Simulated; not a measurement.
# Mg2F4, a composed functional: a self-consistent calculation at fixed positions

Program: an electronic-structure code (development build), plane waves with its own PAW datasets. The cell matches entry 9009075 of the Crystallography Open Database, at 1.033 times its volume per atom.

## Input

Lengths are in Å, energies in eV and positions fractional. Keys for the starting density, mixing and convergence are left out.

```yaml
crystal:
  lattice:
    - [4.67396989, 0.0, 0.0]
    - [0.0, 4.67396989, 0.0]
    - [0.0, 0.0, 3.08564917]
  atoms:
    - { symbol: Mg, position: [0.0, 0.0, 0.0] }
    - { symbol: Mg, position: [0.5, 0.5, 0.5] }
    - { symbol: F, position: [0.303, 0.303, 0.0] }
    - { symbol: F, position: [0.197, 0.803, 0.5] }
    - { symbol: F, position: [0.697, 0.697, 0.0] }
    - { symbol: F, position: [0.803, 0.197, 0.5] }
kpoints:
  mp_grid: { grid: [4, 4, 6], shift: [0.0, 0.0, 0.5] }
magnetization:
  spin_polarized: false
scf:
  occupations: { method: fermi_dirac, width: 0.0501 }
  lower_state_search: "off"
hamiltonian:
  pseudopotentials: { kind: paw }
  xc: { exchange: { b88: 0.38, pbe: 0.62 }, correlation: vwn5 }
basis:
  ecutwfc: 420
```

## Result

- Free energy: -7158.4763 eV per cell, -1193.0794 eV per atom (its zero depends on the PAW datasets)
- Energy extrapolated to zero smearing: -7158.4763 eV per cell
- Valence electrons: 48
- k-points at the start of the run: 18
- Spin: not polarised

Electrons near each atom are the smooth valence density's integral over a sphere (radii in Å: Mg 1.40, F 0.96). The spheres may overlap, only waves up to 11 Å⁻¹ are summed, and the values aren't ionic charges.

| Atom | Electrons |
|---|---|
| Mg 1 | 9.69 |
| Mg 2 | 9.69 |
| F 3 | 6.80 |
| F 4 | 6.80 |
| F 5 | 6.80 |
| F 6 | 6.80 |

Long-wave Fourier components of the smooth valence density, as its integral over the cell times exp(-iG·r), in electrons:

| h k l | d, Å | Re | Im |
|---|---|---|---|
| 1 1 0 | 3.305 | 17.1 | 0.00 |
| 1 -1 0 | 3.305 | 17.1 | 0.00 |
| 0 1 1 | 2.575 | 6.62 | 0.00 |
| 0 1 -1 | 2.575 | 6.62 | 0.00 |
| 1 0 1 | 2.575 | 6.62 | 0.00 |
| 1 0 -1 | 2.575 | 6.62 | 0.00 |
| 0 2 0 | 2.337 | -2.06 | 0.00 |
| 2 0 0 | 2.337 | -2.06 | 0.00 |
| 1 1 1 | 2.255 | -16.3 | 0.00 |
| 1 1 -1 | 2.255 | -16.3 | 0.00 |
| 1 -1 1 | 2.255 | 16.3 | 0.00 |
| 1 -1 -1 | 2.255 | 16.3 | 0.00 |
| 1 2 0 | 2.090 | 9.90 | 0.00 |
| 1 -2 0 | 2.090 | -9.90 | 0.00 |

This state isn't known to be the ground state.
